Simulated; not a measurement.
# Cr2Cl4, PBE: a self-consistent calculation at fixed positions

Program: an electronic-structure code (development build), plane waves with its own PAW datasets. The cell is strained, with displaced atoms. It was generated, and needn't be a real material.

## Input

Lengths are in Å, energies in eV and positions fractional. Keys for the starting density, mixing and convergence are left out.

```yaml
crystal:
  lattice:
    - [6.399958, 0.012679, -0.005632]
    - [0.011408, 5.754854, -0.003592]
    - [-0.00296, -0.002098, 3.368077]
  atoms:
    - { symbol: Cr, position: [0.004925, 0.00171, 0.005855] }
    - { symbol: Cr, position: [0.497743, 0.496242, 0.486863] }
    - { symbol: Cl, position: [0.352746, 0.282266, 0.992896] }
    - { symbol: Cl, position: [0.63711, 0.725847, 0.999079] }
    - { symbol: Cl, position: [0.865786, 0.225602, 0.514011] }
    - { symbol: Cl, position: [0.145862, 0.765801, 0.498052] }
kpoints:
  mp_grid: { grid: [3, 3, 5], shift: [0.0, 0.5, 0.5] }
magnetization:
  spin_polarized: false
scf:
  occupations: { method: fermi_dirac }
  lower_state_search: "off"
hamiltonian:
  pseudopotentials: { kind: paw }
  xc: pbe
basis:
  ecutwfc: 420
```

## Result

- Free energy: -11075.3783 eV per cell, -1845.8964 eV per atom (its zero depends on the PAW datasets)
- Energy extrapolated to zero smearing: -11075.1473 eV per cell
- Valence electrons: 56
- k-points at the start of the run: 23
- Spin: not polarised

Electrons near each atom are the smooth valence density's integral over a sphere (radii in Å: Cr 1.40, Cl 1.28). The spheres may overlap, only waves up to 11 Å⁻¹ are summed, and the values aren't ionic charges.

| Atom | Electrons |
|---|---|
| Cr 1 | 13.32 |
| Cr 2 | 13.38 |
| Cl 3 | 6.31 |
| Cl 4 | 6.29 |
| Cl 5 | 6.30 |
| Cl 6 | 6.28 |

Long-wave Fourier components of the smooth valence density, as the integral over the cell of the density times exp(-iG·r), in electrons:

| h k l | d, Å | Re | Im |
|---|---|---|---|
| 1 0 0 | 6.400 | 0.12 | -1.09 |
| 0 1 0 | 5.755 | -0.58 | -0.31 |
| 1 1 0 | 4.288 | 24.2 | -0.17 |
| 1 -1 0 | 4.271 | 24.2 | 0.61 |
| 0 0 1 | 3.368 | 0.04 | -0.69 |
| 2 0 0 | 3.200 | 16.5 | -0.32 |
| 1 0 -1 | 2.983 | 9.98 | -0.61 |
| 1 0 1 | 2.978 | 9.63 | 0.39 |
| 0 1 -1 | 2.908 | 15.8 | -0.32 |
| 0 1 1 | 2.905 | 16.6 | 0.54 |
| 0 2 0 | 2.877 | 5.84 | 0.18 |
| 2 1 0 | 2.801 | 12.2 | -1.17 |
| 2 -1 0 | 2.792 | -12.0 | -0.38 |
| 1 1 -1 | 2.651 | -8.56 | 0.26 |

This state isn't known to be the ground state. Spin polarisation was switched off, and a magnetic state may lie much lower.
